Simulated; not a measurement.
# Li4C4N4, PBE: a self-consistent calculation at fixed positions

Program: an electronic-structure code (development build), plane waves with its own PAW datasets. The cell is a slab in vacuum. It was generated, and needn't be a real material.

## Input

Lengths are in Å, energies in eV and positions fractional. Keys for the starting density, mixing and convergence are left out.

```yaml
crystal:
  lattice:
    - [8.9464, 0.0, 0.0]
    - [-0.221055, 3.897969, 0.0]
    - [0.0, 0.0, 20.18590118]
  atoms:
    - { symbol: Li, position: [0.364524, 0.288735, 0.5924119] }
    - { symbol: Li, position: [0.631392, 0.759015, 0.61598369] }
    - { symbol: Li, position: [0.129331, 0.769134, 0.4356462] }
    - { symbol: Li, position: [0.890292, 0.295912, 0.453378] }
    - { symbol: C, position: [0.203409, 0.272678, 0.5275614] }
    - { symbol: C, position: [0.80602, 0.730769, 0.35602803] }
    - { symbol: C, position: [0.317496, 0.736604, 0.36626526] }
    - { symbol: C, position: [0.684402, 0.291087, 0.51558774] }
    - { symbol: "N", position: [0.079162, 0.288991, 0.49031082] }
    - { symbol: "N", position: [0.90904, 0.789612, 0.3917476] }
    - { symbol: "N", position: [0.403176, 0.819756, 0.64397197] }
    - { symbol: "N", position: [0.594596, 0.320565, 0.55667628] }
kpoints:
  mp_grid: { grid: [2, 5, 1], shift: [0.0, 0.0, 0.0] }
magnetization:
  spin_polarized: false
scf:
  occupations: { method: fermi_dirac }
hamiltonian:
  pseudopotentials: { kind: paw }
  xc: pbe
basis:
  ecutwfc: 420
```

## Result

- Free energy: -3345.4557 eV per cell, -278.7880 eV per atom (its zero depends on the PAW datasets)
- Energy extrapolated to zero smearing: -3345.1690 eV per cell
- Valence electrons: 48
- k-points at the start of the run: 6
- Spin: not polarised

Electrons near each atom are the smooth valence density's integral over a sphere (radii in Å: Li 1.40, C 1.06, N 1.02). The spheres may overlap, only waves up to 11 Å⁻¹ are summed, and the values aren't ionic charges.

| Atom | Electrons |
|---|---|
| Li 1 | 3.06 |
| Li 2 | 2.60 |
| Li 3 | 2.78 |
| Li 4 | 3.11 |
| C 5 | 3.89 |
| C 6 | 4.36 |
| C 7 | 2.89 |
| C 8 | 4.50 |
| N 9 | 4.99 |
| N 10 | 5.31 |
| N 11 | 4.28 |
| N 12 | 5.35 |

Long-wave Fourier components of the smooth valence density, as the integral over the cell of the density times exp(-iG·r), in electrons:

| h k l | d, Å | Re | Im |
|---|---|---|---|
| 0 0 1 | 20.186 | -39.5 | -1.33 |
| 0 0 2 | 10.093 | 19.9 | 1.18 |
| 1 0 0 | 8.932 | -0.09 | -0.05 |
| 1 0 1 | 8.168 | 1.82 | -10.6 |
| 1 0 -1 | 8.168 | -4.48 | 10.6 |
| 0 0 3 | 6.729 | -1.51 | 0.61 |
| 1 0 2 | 6.689 | 0.81 | 16.0 |
| 1 0 -2 | 6.689 | 7.85 | -15.8 |
| 1 0 3 | 5.374 | -5.46 | -14.2 |
| 1 0 -3 | 5.374 | -7.20 | 14.5 |
| 0 0 4 | 5.046 | -6.44 | -2.86 |
| 2 0 0 | 4.466 | -1.83 | 0.60 |
| 1 0 4 | 4.394 | 8.26 | 7.70 |
| 1 0 -4 | 4.394 | 3.27 | -9.23 |

This state isn't known to be the ground state.
